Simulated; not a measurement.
# Hg6I2, r2SCAN: a self-consistent calculation at fixed positions

Program: an electronic-structure code (development build), plane waves with its own PAW datasets. The cell is a crystal's, with a point defect. It was generated, and needn't be a real material.

## Input

Lengths are in Å, energies in eV and positions fractional. Keys for the starting density, mixing and convergence are left out.

```yaml
crystal:
  lattice:
    - [6.581878, 0.105269, 0.019804]
    - [-3.199773, 5.625552, -0.011873]
    - [-3.24299, 1.838076, 5.783835]
  atoms:
    - { symbol: Hg, position: [0.002512, 0.984562, 0.01908] }
    - { symbol: I, position: [0.528795, 0.501813, 0.489778] }
    - { symbol: Hg, position: [0.890548, 0.754026, 0.733431] }
    - { symbol: I, position: [0.260704, 0.41271, 0.731321] }
    - { symbol: Hg, position: [0.622926, 0.112267, 0.756752] }
    - { symbol: Hg, position: [0.115297, 0.239483, 0.216719] }
    - { symbol: Hg, position: [0.740161, 0.620126, 0.247502] }
    - { symbol: Hg, position: [0.386311, 0.88121, 0.240705] }
kpoints:
  mp_grid: { grid: [4, 4, 3], shift: [0.0, 0.5, 0.5] }
magnetization:
  spin_polarized: false
scf:
  occupations: { method: fermi_dirac }
  lower_state_search: "off"
hamiltonian:
  pseudopotentials: { kind: paw }
  xc: r2scan
basis:
  ecutwfc: 500
```

## Result

- Free energy: -98012.5864 eV per cell, -12251.5733 eV per atom (its zero depends on the PAW datasets)
- Energy extrapolated to zero smearing: -98012.5534 eV per cell
- Valence electrons: 154
- k-points at the start of the run: 24
- Spin: not polarised

Electrons near each atom are the smooth valence density's integral over a sphere (radii in Å: Hg 1.40, I 1.40). The spheres may overlap, only waves up to 11 Å⁻¹ are summed, and the values aren't ionic charges.

| Atom | Electrons |
|---|---|
| Hg 1 | 19.33 |
| I 2 | 15.80 |
| Hg 3 | 18.76 |
| I 4 | 15.22 |
| Hg 5 | 18.77 |
| Hg 6 | 18.92 |
| Hg 7 | 18.98 |
| Hg 8 | 18.78 |

Long-wave Fourier components of the smooth valence density, as its integral over the cell times exp(-iG·r), in electrons:

| h k l | d, Å | Re | Im |
|---|---|---|---|
| 0 0 1 | 5.794 | 5.09 | -5.68 |
| 1 0 0 | 5.487 | 2.13 | 5.36 |
| 0 1 0 | 5.397 | 5.54 | 6.66 |
| 1 -1 -1 | 5.334 | 1.45 | 10.7 |
| 1 0 -1 | 4.798 | 42.7 | -4.49 |
| 0 1 1 | 4.750 | 39.8 | -3.29 |
| 1 -1 0 | 4.728 | 38.6 | -3.48 |
| 1 0 1 | 3.480 | 13.6 | -3.46 |
| 0 1 -1 | 3.452 | 20.6 | -1.47 |
| 1 -1 -2 | 3.427 | 14.0 | 6.20 |
| 1 1 0 | 3.327 | -8.91 | -1.60 |
| 2 -1 -1 | 3.290 | -13.8 | -1.50 |
| 1 -2 -1 | 3.236 | -17.3 | -0.84 |
| 1 0 -2 | 2.972 | 9.62 | 7.84 |

This state isn't known to be the ground state.
